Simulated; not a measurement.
# C2Cl2O4Pb2, PBE: a self-consistent calculation at fixed positions

Program: an electronic-structure code (development build), plane waves with its own PAW datasets. The cell is strained, with displaced atoms. It was generated, and needn't be a real material.

## Input

Lengths are in Å, energies in eV and positions fractional. Keys for the starting density, mixing and convergence are left out.

```yaml
crystal:
  lattice:
    - [2.912248, 2.982324, -0.081607]
    - [2.889888, -2.959699, -0.008602]
    - [0.98147, 0.119926, -9.099022]
  atoms:
    - { symbol: C, position: [0.607523, 0.373753, 0.489879] }
    - { symbol: C, position: [0.364907, 0.621225, 0.504214] }
    - { symbol: Cl, position: [0.274951, 0.273207, 0.862847] }
    - { symbol: Cl, position: [0.719656, 0.747468, 0.117925] }
    - { symbol: O, position: [0.765171, 0.335764, 0.61505] }
    - { symbol: O, position: [0.680634, 0.187889, 0.39657] }
    - { symbol: O, position: [0.221886, 0.690101, 0.369351] }
    - { symbol: O, position: [0.323321, 0.774177, 0.616307] }
    - { symbol: Pb, position: [0.78481, 0.79416, 0.780278] }
    - { symbol: Pb, position: [0.207242, 0.237633, 0.213107] }
kpoints:
  mp_grid: { grid: [4, 4, 2], shift: [0.5, 0.5, 0.0] }
magnetization:
  spin_polarized: false
scf:
  occupations: { method: fermi_dirac }
  lower_state_search: "off"
hamiltonian:
  pseudopotentials: { kind: paw }
  xc: pbe
basis:
  ecutwfc: 420
```

## Result

- Free energy: -28743.9297 eV per cell, -2874.3930 eV per atom (its zero depends on the PAW datasets)
- Energy extrapolated to zero smearing: -28743.9297 eV per cell
- Valence electrons: 74
- k-points at the start of the run: 16
- Spin: not polarised

Electrons near each atom are the smooth valence density's integral over a sphere (radii in Å: C 1.06, Cl 1.28, O 0.95, Pb 1.40). The spheres may overlap, only waves up to 11 Å⁻¹ are summed, and the values aren't ionic charges.

| Atom | Electrons |
|---|---|
| C 1 | 5.51 |
| C 2 | 5.18 |
| Cl 3 | 6.22 |
| Cl 4 | 6.22 |
| O 5 | 5.80 |
| O 6 | 6.01 |
| O 7 | 5.72 |
| O 8 | 5.96 |
| Pb 9 | 11.78 |
| Pb 10 | 11.77 |

Long-wave Fourier components of the smooth valence density, as its integral over the cell times exp(-iG·r), in electrons:

| h k l | d, Å | Re | Im |
|---|---|---|---|
| 0 0 1 | 9.081 | -10.2 | 0.49 |
| 0 0 2 | 4.540 | -10.7 | -0.72 |
| 1 0 0 | 4.145 | -4.10 | -0.11 |
| 0 1 0 | 4.125 | -3.16 | 0.32 |
| 1 0 1 | 3.931 | -5.94 | -1.13 |
| 0 1 1 | 3.860 | -5.82 | 0.48 |
| 0 1 -1 | 3.660 | 15.3 | -0.20 |
| 1 0 -1 | 3.628 | 17.2 | 0.46 |
| 1 0 2 | 3.236 | -5.43 | 2.06 |
| 0 1 2 | 3.166 | -3.40 | 1.00 |
| 0 0 3 | 3.027 | -7.89 | -1.36 |
| 1 -1 0 | 2.970 | 4.96 | 2.51 |
| 0 1 -2 | 2.951 | -6.36 | -2.16 |
| 1 0 -2 | 2.912 | -8.21 | 1.50 |

This state isn't known to be the ground state.
